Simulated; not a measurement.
# PLiS4Co, PBEsol: a self-consistent calculation at fixed positions

Program: an electronic-structure code (development build), plane waves with its own PAW datasets. The cell is a known structure type with other elements put in, at an estimated volume. It was generated, and needn't be a real material.

## Input

Lengths are in Å, energies in eV and positions fractional. Keys for the starting density, mixing and convergence are left out.

```yaml
crystal:
  lattice:
    - [0.0, 5.653412, 0.0]
    - [5.653412, 0.0, 0.0]
    - [2.826706, 2.826706, -4.391296]
  atoms:
    - { symbol: P, position: [0.75, 0.25, 0.5] }
    - { symbol: Li, position: [0.5, 0.5, 0.0] }
    - { symbol: S, position: [0.412, 0.9223, 0.7304] }
    - { symbol: S, position: [0.0777, 0.1424, 0.2696] }
    - { symbol: S, position: [0.8576, 0.3473, 0.7304] }
    - { symbol: S, position: [0.6527, 0.588, 0.2696] }
    - { symbol: Co, position: [0.0, 0.0, 0.0] }
kpoints:
  mp_grid: { grid: [4, 4, 4], shift: [0.0, 0.0, 0.5] }
magnetization:
  spin_polarized: true
  magnetic_field: -6.01
scf:
  occupations: { method: fermi_dirac, width: 0.0365 }
hamiltonian:
  pseudopotentials: { kind: paw }
  xc: pbesol
basis:
  ecutwfc: 420
```

## Result

- Free energy: -9578.6862 eV per cell, -1368.3837 eV per atom (its zero depends on the PAW datasets)
- Energy extrapolated to zero smearing: -9578.6861 eV per cell
- Valence electrons: 49
- k-points at the start of the run: 32 (the crystal's symmetry wasn't imposed)
- Spin: collinear
- Total spin moment of the cell: about -3.0 μB

Electrons near each atom are the smooth valence density's integral over a sphere (radii in Å: P 1.39, Li 1.40, S 1.32, Co 1.39). The spheres may overlap, only waves up to 11 Å⁻¹ are summed, and the values aren't ionic charges. The spin moments are the program's own, from other spheres that don't overlap.

| Atom | Electrons | Spin moment, μB |
|---|---|---|
| P 1 | 5.80 | -0.01 |
| Li 2 | 3.00 | -0.01 |
| S 3 | 5.52 | -0.07 |
| S 4 | 5.52 | -0.07 |
| S 5 | 5.52 | -0.07 |
| S 6 | 5.52 | -0.07 |
| Co 7 | 16.51 | -2.17 |

Long-wave Fourier components of the smooth valence density, as the integral over the cell of the density times exp(-iG·r), in electrons:

| h k l | d, Å | Re | Im |
|---|---|---|---|
| 0 1 0 | 4.754 | 12.8 | -5.74 |
| 0 1 1 | 4.754 | 12.8 | 5.74 |
| 1 0 0 | 4.754 | 12.8 | 5.74 |
| 1 0 1 | 4.754 | 12.8 | -5.74 |
| 0 0 1 | 4.391 | 11.7 | 0.00 |
| 1 1 1 | 3.998 | 13.0 | 0.00 |
| 1 -1 0 | 3.998 | 13.0 | 0.00 |
| 1 1 0 | 2.956 | 15.9 | -9.67 |
| 1 1 2 | 2.956 | 15.9 | 9.67 |
| 1 -1 1 | 2.956 | 15.9 | -9.67 |
| 1 -1 -1 | 2.956 | 15.9 | 9.67 |
| 0 2 1 | 2.827 | 6.81 | 0.00 |
| 2 0 1 | 2.827 | 6.81 | 0.00 |
| 0 1 2 | 2.600 | 9.59 | -0.08 |

This state isn't known to be the ground state.
